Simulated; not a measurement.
# Al6Zr2, PBE: a self-consistent calculation at fixed positions

Program: an electronic-structure code (development build), plane waves with its own PAW datasets. The cell is strained, with displaced atoms. It was generated, and needn't be a real material.

## Input

Lengths are in Å, energies in eV and positions fractional. Keys for the starting density, mixing and convergence are left out.

```yaml
crystal:
  lattice:
    - [-0.044036, 3.883528, -0.066438]
    - [3.865531, -0.044036, 0.124389]
    - [1.641934, 2.063324, -8.537534]
  atoms:
    - { symbol: Al, position: [0.735556, 0.250437, 0.507588] }
    - { symbol: Al, position: [0.210483, 0.687756, 0.493913] }
    - { symbol: Zr, position: [0.160525, 0.131009, 0.754698] }
    - { symbol: Zr, position: [0.876232, 0.880292, 0.247179] }
    - { symbol: Al, position: [0.517275, 0.005456, 0.015363] }
    - { symbol: Al, position: [0.944807, 0.487701, 0.000547] }
    - { symbol: Al, position: [0.394031, 0.399595, 0.257406] }
    - { symbol: Al, position: [0.636353, 0.612356, 0.726366] }
kpoints:
  mp_grid: { grid: [5, 5, 2], shift: [0.0, 0.5, 0.0] }
magnetization:
  spin_polarized: false
scf:
  occupations: { method: fermi_dirac }
  lower_state_search: "off"
hamiltonian:
  pseudopotentials: { kind: paw }
  xc: pbe
basis:
  ecutwfc: 420
```

## Result

- Free energy: -11594.5414 eV per cell, -1449.3177 eV per atom (its zero depends on the PAW datasets)
- Energy extrapolated to zero smearing: -11594.5009 eV per cell
- Valence electrons: 42
- k-points at the start of the run: 26
- Spin: not polarised

Electrons near each atom are the smooth valence density's integral over a sphere (radii in Å: Al 1.40, Zr 1.40). The spheres may overlap, only waves up to 11 Å⁻¹ are summed, and the values aren't ionic charges.

| Atom | Electrons |
|---|---|
| Al 1 | 2.45 |
| Al 2 | 2.44 |
| Zr 3 | 10.36 |
| Zr 4 | 10.39 |
| Al 5 | 2.38 |
| Al 6 | 2.38 |
| Al 7 | 2.48 |
| Al 8 | 2.44 |

Long-wave Fourier components of the smooth valence density, as its integral over the cell times exp(-iG·r), in electrons:

| h k l | d, Å | Re | Im |
|---|---|---|---|
| 0 0 1 | 8.550 | 0.01 | -0.25 |
| 0 0 2 | 4.275 | -13.8 | -0.41 |
| 0 1 0 | 3.816 | 8.50 | -0.55 |
| 1 0 1 | 3.812 | 10.4 | -0.82 |
| 1 0 0 | 3.758 | 7.91 | -0.39 |
| 0 1 1 | 3.715 | 10.2 | -0.60 |
| 0 1 -1 | 3.293 | -7.89 | 0.23 |
| 1 0 2 | 3.258 | -6.14 | 1.53 |
| 1 0 -1 | 3.160 | -8.74 | 1.18 |
| 0 1 2 | 3.106 | -7.58 | 0.19 |
| 0 0 3 | 2.850 | -0.56 | -0.07 |
| 1 -1 0 | 2.766 | 9.92 | -0.94 |
| 1 1 1 | 2.708 | 9.63 | -1.93 |
| 1 -1 1 | 2.686 | 1.31 | -0.13 |

This state isn't known to be the ground state.
